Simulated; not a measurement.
# Cl6Bi2, HSE06: a self-consistent calculation at fixed positions

Program: an electronic-structure code (development build), plane waves with its own PAW datasets. The cell is a known structure type with other elements put in, at an estimated volume. It was generated, and needn't be a real material.

## Input

Lengths are in Å, energies in eV and positions fractional. Keys for the starting density, mixing and convergence are left out.

```yaml
crystal:
  lattice:
    - [7.435694, 0.0, 0.0]
    - [-3.717847, 6.4395, 0.0]
    - [0.0, 0.0, 4.244651]
  atoms:
    - { symbol: Cl, position: [0.3877, 0.3019, 0.25] }
    - { symbol: Cl, position: [0.0858, 0.3877, 0.75] }
    - { symbol: Cl, position: [0.6981, 0.0858, 0.25] }
    - { symbol: Cl, position: [0.6123, 0.6981, 0.75] }
    - { symbol: Cl, position: [0.9142, 0.6123, 0.25] }
    - { symbol: Cl, position: [0.3019, 0.9142, 0.75] }
    - { symbol: Bi, position: [0.3333, 0.6667, 0.25] }
    - { symbol: Bi, position: [0.6666, 0.3333, 0.75] }
kpoints:
  mp_grid: { grid: [2, 2, 3], shift: [0, 0, 0] }
magnetization:
  spin_polarized: false
scf:
  occupations: { method: fermi_dirac, width: 0.0107 }
hamiltonian:
  pseudopotentials: { kind: paw }
  xc: hse06
basis:
  ecutwfc: 420
```

## Result

The hybrid ran on the mesh above. Its free energy and density were then corrected to a 3×3×4 mesh, by adding the change that a PBE run showed between the two meshes.

- Free energy: -31288.5771 eV per cell, -3911.0721 eV per atom (its zero depends on the PAW datasets)
- Valence electrons: 72
- k-points at the start of the run: 8
- Spin: not polarised

Electrons near each atom are the smooth valence density's integral over a sphere (radii in Å: Cl 1.28, Bi 1.40). The spheres may overlap, only waves up to 11 Å⁻¹ are summed, and the values aren't ionic charges.

| Atom | Electrons |
|---|---|
| Cl 1 | 6.21 |
| Cl 2 | 6.21 |
| Cl 3 | 6.21 |
| Cl 4 | 6.21 |
| Cl 5 | 6.21 |
| Cl 6 | 6.21 |
| Bi 7 | 12.37 |
| Bi 8 | 12.37 |

Long-wave Fourier components of the smooth valence density, as the integral over the cell of the density times exp(-iG·r), in electrons:

| h k l | d, Å | Re | Im |
|---|---|---|---|
| 0 1 0 | 6.439 | -15.1 | 0.00 |
| 1 0 0 | 6.439 | -15.1 | 0.00 |
| 1 -1 0 | 6.439 | -15.1 | 0.00 |
| 1 1 0 | 3.718 | 8.52 | 0.01 |
| 1 -2 0 | 3.718 | 8.52 | 0.01 |
| 2 -1 0 | 3.718 | 8.52 | 0.01 |
| 0 1 1 | 3.544 | 8.57 | 0.00 |
| 0 1 -1 | 3.544 | -8.57 | 0.00 |
| 1 0 1 | 3.544 | -8.58 | 0.00 |
| 1 0 -1 | 3.544 | 8.58 | 0.00 |
| 1 -1 1 | 3.544 | 8.58 | 0.00 |
| 1 -1 -1 | 3.544 | -8.58 | 0.00 |
| 0 2 0 | 3.220 | -9.39 | 0.00 |
| 2 0 0 | 3.220 | -9.38 | -0.01 |

This state isn't known to be the ground state.
